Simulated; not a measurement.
# Ce3Au3Sn3, PBE: a self-consistent calculation at fixed positions

Program: an electronic-structure code (development build), plane waves with its own PAW datasets. The cell is a known structure type with other elements put in, at an estimated volume. It was generated, and needn't be a real material.

## Input

Lengths are in Å, energies in eV and positions fractional. Keys for the starting density, mixing and convergence are left out.

```yaml
crystal:
  lattice:
    - [3.90964056, 6.77169335, 0.0]
    - [-3.90964056, 6.77169335, 0.0]
    - [0.0, 0.0, 4.32305362]
  atoms:
    - { symbol: Ce, position: [0.585, 0.415, 0.5] }
    - { symbol: Ce, position: [0.415, 0.0, 0.5] }
    - { symbol: Ce, position: [0.0, 0.585, 0.5] }
    - { symbol: Au, position: [0.0, 0.0, 0.5] }
    - { symbol: Au, position: [0.3333, 0.3334, 0.0] }
    - { symbol: Au, position: [0.6667, 0.6666, 0.0] }
    - { symbol: Sn, position: [0.245, 0.755, 0.0] }
    - { symbol: Sn, position: [0.755, 0.0, 0.0] }
    - { symbol: Sn, position: [0.0, 0.245, 0.0] }
kpoints:
  mp_grid: { grid: [3, 3, 4], shift: [0.0, 0.0, 0.5] }
magnetization:
  spin_polarized: false
scf:
  occupations: { method: fermi_dirac, width: 0.0641 }
hamiltonian:
  pseudopotentials: { kind: paw }
  xc: pbe
basis:
  ecutwfc: 420
```

## Result

- Free energy: -77253.1114 eV per cell, -8583.6790 eV per atom (its zero depends on the PAW datasets)
- Energy extrapolated to zero smearing: -77252.9122 eV per cell
- Valence electrons: 135
- k-points at the start of the run: 8
- Spin: not polarised

Electrons near each atom are the smooth valence density's integral over a sphere (radii in Å: Ce 1.40, Au 1.40, Sn 1.40). The spheres may overlap, only waves up to 11 Å⁻¹ are summed, and the values aren't ionic charges.

| Atom | Electrons |
|---|---|
| Ce 1 | 9.28 |
| Ce 2 | 9.27 |
| Ce 3 | 9.28 |
| Au 4 | 17.93 |
| Au 5 | 17.88 |
| Au 6 | 17.88 |
| Sn 7 | 12.26 |
| Sn 8 | 12.26 |
| Sn 9 | 12.26 |

Long-wave Fourier components of the smooth valence density, as the integral over the cell of the density times exp(-iG·r), in electrons:

| h k l | d, Å | Re | Im |
|---|---|---|---|
| 0 1 0 | 6.772 | 6.09 | 0.00 |
| 1 0 0 | 6.772 | 6.11 | 0.00 |
| 1 1 0 | 6.772 | 6.11 | 0.00 |
| 0 0 1 | 4.323 | 24.5 | 0.00 |
| 1 2 0 | 3.910 | 25.1 | 6.77 |
| 1 -1 0 | 3.910 | 25.1 | 6.77 |
| 2 1 0 | 3.910 | 25.1 | -6.77 |
| 0 1 1 | 3.644 | -12.7 | 0.00 |
| 0 1 -1 | 3.644 | -12.7 | 0.00 |
| 1 0 1 | 3.644 | -12.7 | 0.00 |
| 1 0 -1 | 3.644 | -12.7 | 0.00 |
| 1 1 1 | 3.644 | -12.7 | 0.00 |
| 1 1 -1 | 3.644 | -12.7 | 0.00 |
| 0 2 0 | 3.386 | 1.66 | 0.00 |

This state isn't known to be the ground state. Spin polarisation was switched off, and a magnetic state may lie much lower.
